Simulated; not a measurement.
# YbCu2Ga6, LDA: a self-consistent calculation at fixed positions

Program: an electronic-structure code (development build), plane waves with its own PAW datasets. The cell is a crystal's, with a point defect. It was generated, and needn't be a real material.

## Input

Lengths are in Å, energies in eV and positions fractional. Keys for the starting density, mixing and convergence are left out.

```yaml
crystal:
  lattice:
    - [0.028085, 4.11238, -0.067849]
    - [5.880595, -2.016752, -0.078731]
    - [3.134196, 0.146726, -7.901041]
  atoms:
    - { symbol: Yb, position: [0.999197, 0.000141, 0.001539] }
    - { symbol: Cu, position: [0.397836, 0.787049, 0.807074] }
    - { symbol: Cu, position: [0.616201, 0.21322, 0.199945] }
    - { symbol: Ga, position: [0.753257, 0.494596, 0.874949] }
    - { symbol: Ga, position: [0.259666, 0.509388, 0.127173] }
    - { symbol: Ga, position: [0.252864, 0.497361, 0.622611] }
    - { symbol: Ga, position: [0.744605, 0.492099, 0.373175] }
    - { symbol: Ga, position: [0.3849, 0.769155, 0.311717] }
    - { symbol: Ga, position: [0.599554, 0.222019, 0.700657] }
kpoints:
  mp_grid: { grid: [5, 4, 3], shift: [0.0, 0.0, 0.5] }
magnetization:
  spin_polarized: false
scf:
  occupations: { method: fermi_dirac }
  lower_state_search: "off"
hamiltonian:
  pseudopotentials: { kind: paw }
  xc: lda
basis:
  ecutwfc: 420
```

## Result

- Free energy: -48914.1724 eV per cell, -5434.9080 eV per atom (its zero depends on the PAW datasets)
- Energy extrapolated to zero smearing: -48914.0737 eV per cell
- Valence electrons: 140
- k-points at the start of the run: 31
- Spin: not polarised

Electrons near each atom are the smooth valence density's integral over a sphere (radii in Å: Yb 1.40, Cu 1.40, Ga 1.40). The spheres may overlap, only waves up to 11 Å⁻¹ are summed, and the values aren't ionic charges.

| Atom | Electrons |
|---|---|
| Yb 1 | 22.02 |
| Cu 2 | 18.53 |
| Cu 3 | 18.54 |
| Ga 4 | 12.02 |
| Ga 5 | 12.02 |
| Ga 6 | 12.07 |
| Ga 7 | 12.06 |
| Ga 8 | 12.21 |
| Ga 9 | 12.23 |

Long-wave Fourier components of the smooth valence density, as its integral over the cell times exp(-iG·r), in electrons:

| h k l | d, Å | Re | Im |
|---|---|---|---|
| 0 0 1 | 7.837 | 25.8 | -0.50 |
| 0 1 1 | 5.593 | 12.4 | 1.26 |
| 0 1 0 | 5.438 | -13.3 | -0.40 |
| 0 1 2 | 3.994 | -20.6 | 1.53 |
| 0 0 2 | 3.918 | -22.3 | 1.99 |
| 1 0 0 | 3.845 | -23.1 | 0.42 |
| 1 -1 0 | 3.845 | -22.1 | 0.90 |
| 0 1 -1 | 3.828 | 30.0 | -0.12 |
| 1 0 1 | 3.705 | 22.5 | 0.14 |
| 1 -1 -1 | 3.607 | 19.3 | -0.62 |
| 1 -1 1 | 3.315 | 8.58 | 1.00 |
| 1 0 -1 | 3.245 | 7.61 | 1.86 |
| 1 0 2 | 3.007 | 27.3 | -2.98 |
| 0 2 1 | 2.945 | 5.36 | -0.84 |

This state isn't known to be the ground state.
